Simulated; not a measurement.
# Sb4Ag4Mg4, RPBE: a self-consistent calculation at fixed positions

Program: an electronic-structure code (development build), plane waves with its own PAW datasets. The cell is strained, with displaced atoms. It was generated, and needn't be a real material.

## Input

Lengths are in Å, energies in eV and positions fractional. Keys for the starting density, mixing and convergence are left out.

```yaml
crystal:
  lattice:
    - [8.934007, -0.035809, -0.025797]
    - [-0.017905, 4.545062, -0.005746]
    - [-0.020105, -0.008957, 7.085577]
  atoms:
    - { symbol: Sb, position: [0.124742, 0.241172, 0.735817] }
    - { symbol: Sb, position: [0.61846, 0.231258, 0.719203] }
    - { symbol: Sb, position: [0.382399, 0.770657, 0.28054] }
    - { symbol: Sb, position: [0.875897, 0.770988, 0.268156] }
    - { symbol: Ag, position: [0.380051, 0.265666, 0.010212] }
    - { symbol: Ag, position: [0.88939, 0.261733, 0.994335] }
    - { symbol: Ag, position: [0.134996, 0.753834, 0.995637] }
    - { symbol: Ag, position: [0.615003, 0.733583, 0.001101] }
    - { symbol: Mg, position: [0.123771, 0.251308, 0.306738] }
    - { symbol: Mg, position: [0.630479, 0.25437, 0.332094] }
    - { symbol: Mg, position: [0.370792, 0.720256, 0.659929] }
    - { symbol: Mg, position: [0.904672, 0.741749, 0.689165] }
kpoints:
  mp_grid: { grid: [2, 4, 3], shift: [0.5, 0.0, 0.5] }
magnetization:
  spin_polarized: false
scf:
  occupations: { method: fermi_dirac, width: 0.0565 }
  lower_state_search: "off"
hamiltonian:
  pseudopotentials: { kind: paw }
  xc: rpbe
basis:
  ecutwfc: 420
```

## Result

- Free energy: -64075.4695 eV per cell, -5339.6225 eV per atom (its zero depends on the PAW datasets)
- Energy extrapolated to zero smearing: -64075.4496 eV per cell
- Valence electrons: 176
- k-points at the start of the run: 12
- Spin: not polarised

Electrons near each atom are the smooth valence density's integral over a sphere (radii in Å: Sb 1.40, Ag 1.40, Mg 1.40). The spheres may overlap, only waves up to 11 Å⁻¹ are summed, and the values aren't ionic charges.

| Atom | Electrons |
|---|---|
| Sb 1 | 13.17 |
| Sb 2 | 13.11 |
| Sb 3 | 13.16 |
| Sb 4 | 13.11 |
| Ag 5 | 18.01 |
| Ag 6 | 18.02 |
| Ag 7 | 18.03 |
| Ag 8 | 17.98 |
| Mg 9 | 8.71 |
| Mg 10 | 8.76 |
| Mg 11 | 8.77 |
| Mg 12 | 8.73 |

Long-wave Fourier components of the smooth valence density, as the integral over the cell of the density times exp(-iG·r), in electrons:

| h k l | d, Å | Re | Im |
|---|---|---|---|
| 1 0 0 | 8.934 | -0.10 | -3.61 |
| 0 0 1 | 7.085 | 46.1 | -0.43 |
| 1 0 -1 | 5.567 | 1.38 | -4.50 |
| 1 0 1 | 5.536 | 3.07 | 0.73 |
| 0 1 0 | 4.545 | -1.14 | -0.23 |
| 2 0 0 | 4.467 | 8.13 | -0.61 |
| 1 -1 0 | 4.064 | 0.37 | 1.24 |
| 1 1 0 | 4.038 | 3.36 | -0.76 |
| 0 1 -1 | 3.830 | -16.8 | 1.60 |
| 0 1 1 | 3.821 | 10.0 | -2.83 |
| 2 0 -1 | 3.788 | -12.6 | -3.06 |
| 2 0 1 | 3.769 | 17.6 | 1.77 |
| 0 0 2 | 3.543 | -0.62 | -0.40 |
| 1 -1 -1 | 3.526 | 3.27 | 2.92 |

This state isn't known to be the ground state.
